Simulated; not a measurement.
# Cu4CoSn2S7, PBE: a self-consistent calculation at fixed positions

Program: an electronic-structure code (development build), plane waves with its own PAW datasets. The cell is a known structure type with other elements put in, then strained and with its atoms displaced. It was generated, and needn't be a real material.

## Input

Lengths are in Å, energies in eV and positions fractional. Keys for the starting density, mixing and convergence are left out.

```yaml
crystal:
  lattice:
    - [0.079666, 5.444658, 0.022129]
    - [5.883491, -2.634843, 0.062876]
    - [1.164451, -0.015399, -8.340883]
  atoms:
    - { symbol: Cu, position: [0.842338, 0.268968, 0.063656] }
    - { symbol: Cu, position: [0.560465, 0.710267, 0.939518] }
    - { symbol: Cu, position: [0.404512, 0.453286, 0.3709] }
    - { symbol: Cu, position: [0.007345, 0.585655, 0.642788] }
    - { symbol: Co, position: [0.706683, 0.970754, 0.504562] }
    - { symbol: Sn, position: [0.152972, 0.844235, 0.212408] }
    - { symbol: Sn, position: [0.291769, 0.141219, 0.77663] }
    - { symbol: S, position: [0.957015, 0.989446, 0.006693] }
    - { symbol: S, position: [0.509696, 0.138134, 0.300595] }
    - { symbol: S, position: [0.408416, 0.862637, 0.723336] }
    - { symbol: S, position: [0.250121, 0.576156, 0.136349] }
    - { symbol: S, position: [0.669451, 0.441541, 0.870017] }
    - { symbol: S, position: [0.829083, 0.692648, 0.413458] }
    - { symbol: S, position: [0.104085, 0.282738, 0.571618] }
kpoints:
  mp_grid: { grid: [4, 3, 2], shift: [0.5, 0.0, 0.0] }
magnetization:
  spin_polarized: false
scf:
  occupations: { method: fermi_dirac }
  lower_state_search: "off"
hamiltonian:
  pseudopotentials: { kind: paw }
  xc: pbe
basis:
  ecutwfc: 420
```

## Result

- Free energy: -49991.2266 eV per cell, -3570.8019 eV per atom (its zero depends on the PAW datasets)
- Energy extrapolated to zero smearing: -49991.0452 eV per cell
- Valence electrons: 163
- k-points at the start of the run: 12
- Spin: not polarised

Electrons near each atom are the smooth valence density's integral over a sphere (radii in Å: Cu 1.40, Co 1.39, Sn 1.40, S 1.32). The spheres may overlap, only waves up to 11 Å⁻¹ are summed, and the values aren't ionic charges.

| Atom | Electrons |
|---|---|
| Cu 1 | 18.63 |
| Cu 2 | 18.97 |
| Cu 3 | 18.74 |
| Cu 4 | 18.56 |
| Co 5 | 16.45 |
| Sn 6 | 12.84 |
| Sn 7 | 12.62 |
| S 8 | 5.57 |
| S 9 | 5.43 |
| S 10 | 5.59 |
| S 11 | 5.67 |
| S 12 | 5.50 |
| S 13 | 5.56 |
| S 14 | 5.53 |

Long-wave Fourier components of the smooth valence density, as its integral over the cell times exp(-iG·r), in electrons:

| h k l | d, Å | Re | Im |
|---|---|---|---|
| 0 0 1 | 8.355 | -0.78 | 0.69 |
| 0 1 0 | 5.875 | -9.53 | 7.53 |
| 0 1 1 | 5.119 | -3.46 | -1.73 |
| 1 0 0 | 4.996 | -4.57 | 4.66 |
| 1 -1 0 | 4.883 | -2.51 | 13.4 |
| 0 1 -1 | 4.544 | 7.97 | -4.08 |
| 1 0 1 | 4.379 | -4.35 | 12.4 |
| 1 -1 -1 | 4.329 | -8.89 | 7.05 |
| 1 0 -1 | 4.203 | -0.02 | 3.60 |
| 0 0 2 | 4.177 | 15.0 | -1.03 |
| 1 -1 1 | 4.111 | 0.56 | -1.04 |
| 0 1 2 | 3.627 | -1.44 | -4.62 |
| 1 0 2 | 3.281 | 0.34 | -6.01 |
| 1 -1 -2 | 3.271 | 9.66 | -4.68 |

This state isn't known to be the ground state.
